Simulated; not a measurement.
# In4Br8, r2SCAN: a self-consistent calculation at fixed positions

Program: an electronic-structure code (development build), plane waves with its own PAW datasets. The cell is a known structure type with other elements put in, at an estimated volume. It was generated, and needn't be a real material.

## Input

Lengths are in Å, energies in eV and positions fractional. Keys for the starting density, mixing and convergence are left out.

```yaml
crystal:
  lattice:
    - [9.14308, 0.0, 0.0]
    - [0.0, 7.703273, 0.0]
    - [0.0, 0.0, 4.581665]
  atoms:
    - { symbol: In, position: [0.0956, 0.2617, 0.25] }
    - { symbol: In, position: [0.9044, 0.7383, 0.75] }
    - { symbol: In, position: [0.5956, 0.2383, 0.75] }
    - { symbol: In, position: [0.4044, 0.7617, 0.25] }
    - { symbol: Br, position: [0.0742, 0.861, 0.25] }
    - { symbol: Br, position: [0.9258, 0.139, 0.75] }
    - { symbol: Br, position: [0.5742, 0.639, 0.75] }
    - { symbol: Br, position: [0.4258, 0.361, 0.25] }
    - { symbol: Br, position: [0.837, 0.4768, 0.25] }
    - { symbol: Br, position: [0.163, 0.5232, 0.75] }
    - { symbol: Br, position: [0.337, 0.0232, 0.75] }
    - { symbol: Br, position: [0.663, 0.9768, 0.25] }
kpoints:
  mp_grid: { grid: [2, 3, 4], shift: [0.5, 0.5, 0.5] }
magnetization:
  spin_polarized: false
scf:
  occupations: { method: fermi_dirac }
  lower_state_search: "off"
hamiltonian:
  pseudopotentials: { kind: paw }
  xc: r2scan
basis:
  ecutwfc: 500
```

## Result

- Free energy: -44797.8169 eV per cell, -3733.1514 eV per atom (its zero depends on the PAW datasets)
- Energy extrapolated to zero smearing: -44797.6615 eV per cell
- Valence electrons: 108
- k-points at the start of the run: 4
- Spin: not polarised

Electrons near each atom are the smooth valence density's integral over a sphere (radii in Å: In 1.40, Br 1.40). The spheres may overlap, only waves up to 11 Å⁻¹ are summed, and the values aren't ionic charges.

| Atom | Electrons |
|---|---|
| In 1 | 11.16 |
| In 2 | 11.16 |
| In 3 | 11.16 |
| In 4 | 11.16 |
| Br 5 | 6.08 |
| Br 6 | 6.08 |
| Br 7 | 6.08 |
| Br 8 | 6.08 |
| Br 9 | 6.08 |
| Br 10 | 6.08 |
| Br 11 | 6.08 |
| Br 12 | 6.08 |

Long-wave Fourier components of the smooth valence density, as the integral over the cell of the density times exp(-iG·r), in electrons:

| h k l | d, Å | Re | Im |
|---|---|---|---|
| 1 1 0 | 5.891 | -1.38 | 0.00 |
| 1 -1 0 | 5.891 | -1.38 | 0.00 |
| 2 0 0 | 4.572 | 16.7 | 0.00 |
| 1 0 1 | 4.096 | -13.8 | 0.00 |
| 1 0 -1 | 4.096 | 13.8 | 0.00 |
| 2 1 0 | 3.931 | -21.2 | 0.00 |
| 2 -1 0 | 3.931 | 21.2 | 0.00 |
| 0 2 0 | 3.852 | -22.5 | 0.00 |
| 1 1 1 | 3.617 | -19.0 | 0.00 |
| 1 1 -1 | 3.617 | 19.0 | 0.00 |
| 1 -1 1 | 3.617 | 19.0 | 0.00 |
| 1 -1 -1 | 3.617 | -19.0 | 0.00 |
| 1 2 0 | 3.550 | 5.68 | 0.00 |
| 1 -2 0 | 3.550 | -5.68 | 0.00 |

This state isn't known to be the ground state.
